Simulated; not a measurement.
# Ga3I, PBE: a self-consistent calculation at fixed positions

Program: an electronic-structure code (development build), plane waves with its own PAW datasets. The cell is a known structure type with other elements put in, at an estimated volume. It was generated, and needn't be a real material.

## Input

Lengths are in Å, energies in eV and positions fractional. Keys for the starting density, mixing and convergence are left out.

```yaml
crystal:
  lattice:
    - [4.610674, 0.0, 0.0]
    - [0.0, 4.610674, 0.0]
    - [0.0, 0.0, 4.610674]
  atoms:
    - { symbol: Ga, position: [0.0, 0.5, 0.5] }
    - { symbol: Ga, position: [0.5, 0.0, 0.5] }
    - { symbol: Ga, position: [0.5, 0.5, 0.0] }
    - { symbol: I, position: [0.0, 0.0, 0.0] }
kpoints:
  mp_grid: { grid: [4, 4, 4], shift: [0.5, 0.5, 0.5] }
magnetization:
  spin_polarized: false
scf:
  occupations: { method: gaussian, width: 0.0788 }
  lower_state_search: "off"
hamiltonian:
  pseudopotentials: { kind: paw }
  xc: pbe
basis:
  ecutwfc: 420
```

## Result

- Free energy: -18861.3727 eV per cell, -4715.3432 eV per atom (its zero depends on the PAW datasets)
- Energy extrapolated to zero smearing: -18861.3727 eV per cell
- Valence electrons: 56
- k-points at the start of the run: 4
- Spin: not polarised

Electrons near each atom are the smooth valence density's integral over a sphere (radii in Å: Ga 1.40, I 1.40). The spheres may overlap, only waves up to 11 Å⁻¹ are summed, and the values aren't ionic charges.

| Atom | Electrons |
|---|---|
| Ga 1 | 11.64 |
| Ga 2 | 11.64 |
| Ga 3 | 11.64 |
| I 4 | 15.04 |

Long-wave Fourier components of the smooth valence density, as its integral over the cell times exp(-iG·r), in electrons:

| h k l | d, Å | Re | Im |
|---|---|---|---|
| 0 0 1 | 4.611 | 2.38 | 0.00 |
| 0 1 0 | 4.611 | 2.38 | 0.00 |
| 1 0 0 | 4.611 | 2.38 | 0.00 |
| 0 1 1 | 3.260 | 1.43 | 0.00 |
| 0 1 -1 | 3.260 | 1.43 | 0.00 |
| 1 0 1 | 3.260 | 1.43 | 0.00 |
| 1 0 -1 | 3.260 | 1.43 | 0.00 |
| 1 1 0 | 3.260 | 1.43 | 0.00 |
| 1 -1 0 | 3.260 | 1.43 | 0.00 |
| 1 1 1 | 2.662 | 34.4 | 0.00 |
| 1 1 -1 | 2.662 | 34.4 | 0.00 |
| 1 -1 1 | 2.662 | 34.4 | 0.00 |
| 1 -1 -1 | 2.662 | 34.4 | 0.00 |
| 0 0 2 | 2.305 | 30.8 | 0.00 |

This state isn't known to be the ground state.
